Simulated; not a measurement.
# Mn2Sb2S4Br2, PBE: a self-consistent calculation at fixed positions

Program: an electronic-structure code (development build), plane waves with its own PAW datasets. The cell is strained, with displaced atoms. It was generated, and needn't be a real material.

## Input

Lengths are in Å, energies in eV and positions fractional. Keys for the starting density, mixing and convergence are left out.

```yaml
crystal:
  lattice:
    - [-0.009619, 3.876898, -0.001143]
    - [6.379466, -1.954273, 0.005096]
    - [0.161495, 0.002427, -9.635731]
  atoms:
    - { symbol: Mn, position: [0.029549, 0.0078, 0.506876] }
    - { symbol: Sb, position: [0.210296, 0.524973, 0.819] }
    - { symbol: Sb, position: [0.75866, 0.395994, 0.176466] }
    - { symbol: S, position: [0.999948, 0.834958, 0.763931] }
    - { symbol: S, position: [0.208596, 0.212304, 0.226678] }
    - { symbol: Br, position: [0.3735, 0.712322, 0.446561] }
    - { symbol: Br, position: [0.61841, 0.289867, 0.595052] }
    - { symbol: S, position: [0.352255, 0.692574, 0.082827] }
    - { symbol: S, position: [0.695315, 0.250512, 0.969475] }
    - { symbol: Mn, position: [0.952475, 0.97158, 0.036029] }
kpoints:
  mp_grid: { grid: [5, 3, 2], shift: [0.5, 0.0, 0.0] }
magnetization:
  spin_polarized: false
scf:
  occupations: { method: fermi_dirac }
  lower_state_search: "off"
hamiltonian:
  pseudopotentials: { kind: paw }
  xc: pbe
basis:
  ecutwfc: 420
```

## Result

- Free energy: -29937.7151 eV per cell, -2993.7715 eV per atom (its zero depends on the PAW datasets)
- Energy extrapolated to zero smearing: -29937.4222 eV per cell
- Valence electrons: 98
- k-points at the start of the run: 16
- Spin: not polarised

Electrons near each atom are the smooth valence density's integral over a sphere (radii in Å: Mn 1.40, Sb 1.40, S 1.32, Br 1.40). The spheres may overlap, only waves up to 11 Å⁻¹ are summed, and the values aren't ionic charges.

| Atom | Electrons |
|---|---|
| Mn 1 | 13.82 |
| Sb 2 | 12.86 |
| Sb 3 | 13.51 |
| S 4 | 5.18 |
| S 5 | 5.62 |
| Br 6 | 5.99 |
| Br 7 | 6.02 |
| S 8 | 5.22 |
| S 9 | 5.51 |
| Mn 10 | 14.08 |

Long-wave Fourier components of the smooth valence density, as its integral over the cell times exp(-iG·r), in electrons:

| h k l | d, Å | Re | Im |
|---|---|---|---|
| 0 0 1 | 9.636 | 11.9 | -2.59 |
| 0 1 0 | 6.374 | 3.12 | -4.80 |
| 0 1 1 | 5.356 | -17.2 | -4.09 |
| 0 1 -1 | 5.277 | -0.03 | 1.43 |
| 0 0 2 | 4.818 | 12.9 | -11.3 |
| 0 1 2 | 3.873 | 20.4 | -1.43 |
| 0 1 -2 | 3.814 | 38.0 | 10.1 |
| 1 -1 0 | 3.714 | 8.41 | 0.10 |
| 1 0 0 | 3.704 | 20.9 | -1.45 |
| 1 -1 -1 | 3.470 | 1.95 | 5.56 |
| 1 0 1 | 3.463 | 14.0 | 8.54 |
| 1 -1 1 | 3.461 | -12.6 | 2.75 |
| 1 0 -1 | 3.451 | -8.05 | 4.19 |
| 0 0 3 | 3.212 | -20.9 | -7.18 |

This state isn't known to be the ground state.
